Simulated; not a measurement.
# Se4IrGa2, a composed functional: a self-consistent calculation at fixed positions

Program: an electronic-structure code (development build), plane waves with its own PAW datasets. The cell is a known structure type with other elements put in, at an estimated volume. It was generated, and needn't be a real material.

## Input

Lengths are in Å, energies in eV and positions fractional. Keys for the starting density, mixing and convergence are left out.

```yaml
crystal:
  lattice:
    - [0.0, 5.620416, 0.0]
    - [5.620416, 0.0, 0.0]
    - [2.810208, 2.810208, -5.327314]
  atoms:
    - { symbol: Se, position: [0.382, 0.361, 0.766] }
    - { symbol: Se, position: [0.639, 0.148, 0.234] }
    - { symbol: Se, position: [0.852, 0.873, 0.766] }
    - { symbol: Se, position: [0.127, 0.618, 0.234] }
    - { symbol: Ir, position: [0.25, 0.75, 0.5] }
    - { symbol: Ga, position: [0.75, 0.25, 0.5] }
    - { symbol: Ga, position: [0.0, 0.0, 0.0] }
kpoints:
  mp_grid: { grid: [4, 4, 4], shift: [0.0, 0.0, 0.5] }
magnetization:
  spin_polarized: false
scf:
  occupations: { method: cold, width: 0.2444 }
  lower_state_search: "off"
hamiltonian:
  pseudopotentials: { kind: paw }
  xc: { exchange: { pbe: 0.63, slater: 0.37 }, correlation: pbe }
basis:
  ecutwfc: 420
```

## Result

- Free energy: -40979.0062 eV per cell, -5854.1437 eV per atom (its zero depends on the PAW datasets)
- Energy extrapolated to zero smearing: -40978.9898 eV per cell
- Valence electrons: 107
- k-points at the start of the run: 12
- Spin: not polarised

Electrons near each atom are the smooth valence density's integral over a sphere (radii in Å: Se 1.40, Ir 1.40, Ga 1.40). The spheres may overlap, only waves up to 11 Å⁻¹ are summed, and the values aren't ionic charges.

| Atom | Electrons |
|---|---|
| Se 1 | 15.07 |
| Se 2 | 15.07 |
| Se 3 | 15.07 |
| Se 4 | 15.07 |
| Ir 5 | 15.82 |
| Ga 6 | 12.30 |
| Ga 7 | 12.26 |

Long-wave Fourier components of the smooth valence density, as its integral over the cell times exp(-iG·r), in electrons:

| h k l | d, Å | Re | Im |
|---|---|---|---|
| 0 0 1 | 5.327 | -8.57 | 0.00 |
| 0 1 0 | 4.971 | 9.86 | 0.33 |
| 1 0 0 | 4.971 | 9.86 | -0.33 |
| 0 1 1 | 4.971 | 9.86 | -0.33 |
| 1 0 1 | 4.971 | 9.86 | 0.33 |
| 1 1 1 | 3.974 | -12.4 | 0.00 |
| 1 -1 0 | 3.974 | -12.4 | 0.00 |
| 1 1 0 | 3.186 | 29.1 | 44.6 |
| 1 1 2 | 3.186 | 29.1 | -44.6 |
| 1 -1 1 | 3.186 | 29.1 | 44.6 |
| 1 -1 -1 | 3.186 | 29.1 | -44.6 |
| 0 1 -1 | 3.002 | 9.65 | -3.19 |
| 1 0 -1 | 3.002 | 9.65 | 3.19 |
| 0 1 2 | 3.002 | 9.65 | 3.19 |

This state isn't known to be the ground state.
